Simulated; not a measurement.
# Rb2Rh2S8, a composed functional: a self-consistent calculation at fixed positions

Program: an electronic-structure code (development build), plane waves with its own PAW datasets. The cell is a known structure type with other elements put in, then strained and with its atoms displaced. It was generated, and needn't be a real material.

## Input

Lengths are in Å, energies in eV and positions fractional. Keys for the starting density, mixing and convergence are left out.

```yaml
crystal:
  lattice:
    - [5.451847, 0.033374, -0.059899]
    - [-2.48468, 6.702204, 0.095422]
    - [-1.225194, -2.844714, 8.609966]
  atoms:
    - { symbol: Rb, position: [0.398581, 0.647747, 0.24258] }
    - { symbol: Rb, position: [0.644026, 0.365703, 0.73743] }
    - { symbol: Rh, position: [0.279223, 0.021549, 0.015943] }
    - { symbol: Rh, position: [0.73267, 0.986695, 0.986136] }
    - { symbol: S, position: [0.01316, 0.080629, 0.83525] }
    - { symbol: S, position: [0.995855, 0.921255, 0.165626] }
    - { symbol: S, position: [0.698583, 0.288423, 0.128495] }
    - { symbol: S, position: [0.345864, 0.722769, 0.863678] }
    - { symbol: S, position: [0.049495, 0.157305, 0.363568] }
    - { symbol: S, position: [0.952866, 0.815488, 0.674157] }
    - { symbol: S, position: [0.742389, 0.249781, 0.355027] }
    - { symbol: S, position: [0.252076, 0.772283, 0.623823] }
kpoints:
  mp_grid: { grid: [4, 3, 2], shift: [0.0, 0.5, 0.5] }
magnetization:
  spin_polarized: false
scf:
  occupations: { method: cold, width: 0.1268 }
  lower_state_search: "off"
hamiltonian:
  pseudopotentials: { kind: paw }
  xc: { exchange: r2scan, correlation: pbe }
basis:
  ecutwfc: 500
```

## Result

- Free energy: -26634.6374 eV per cell, -2219.5531 eV per atom (its zero depends on the PAW datasets)
- Energy extrapolated to zero smearing: -26634.6191 eV per cell
- Valence electrons: 100
- k-points at the start of the run: 12
- Spin: not polarised

Electrons near each atom are the smooth valence density's integral over a sphere (radii in Å: Rb 1.40, Rh 1.40, S 1.32). The spheres may overlap, only waves up to 11 Å⁻¹ are summed, and the values aren't ionic charges.

| Atom | Electrons |
|---|---|
| Rb 1 | 7.46 |
| Rb 2 | 7.46 |
| Rh 3 | 16.59 |
| Rh 4 | 16.72 |
| S 5 | 5.82 |
| S 6 | 5.72 |
| S 7 | 5.56 |
| S 8 | 5.50 |
| S 9 | 5.64 |
| S 10 | 5.97 |
| S 11 | 5.57 |
| S 12 | 5.68 |

Long-wave Fourier components of the smooth valence density, as its integral over the cell times exp(-iG·r), in electrons:

| h k l | d, Å | Re | Im |
|---|---|---|---|
| 0 0 1 | 8.624 | 31.2 | 0.17 |
| 0 1 0 | 6.400 | 33.2 | 0.04 |
| 0 1 -1 | 6.103 | 36.4 | 0.24 |
| 1 -1 0 | 4.976 | -3.51 | -0.70 |
| 1 0 0 | 4.965 | -0.18 | 1.57 |
| 1 0 -1 | 4.852 | -5.78 | -0.41 |
| 0 1 1 | 4.524 | 21.6 | -0.36 |
| 1 -1 -1 | 4.331 | -6.57 | 1.67 |
| 0 0 2 | 4.312 | 6.28 | -1.27 |
| 1 -1 1 | 4.289 | 7.73 | 0.88 |
| 0 1 -2 | 4.219 | 20.1 | -3.13 |
| 1 0 1 | 3.906 | -7.16 | 1.52 |
| 1 0 -2 | 3.745 | 1.09 | -2.46 |
| 1 1 -1 | 3.525 | -0.31 | 0.70 |

This state isn't known to be the ground state.
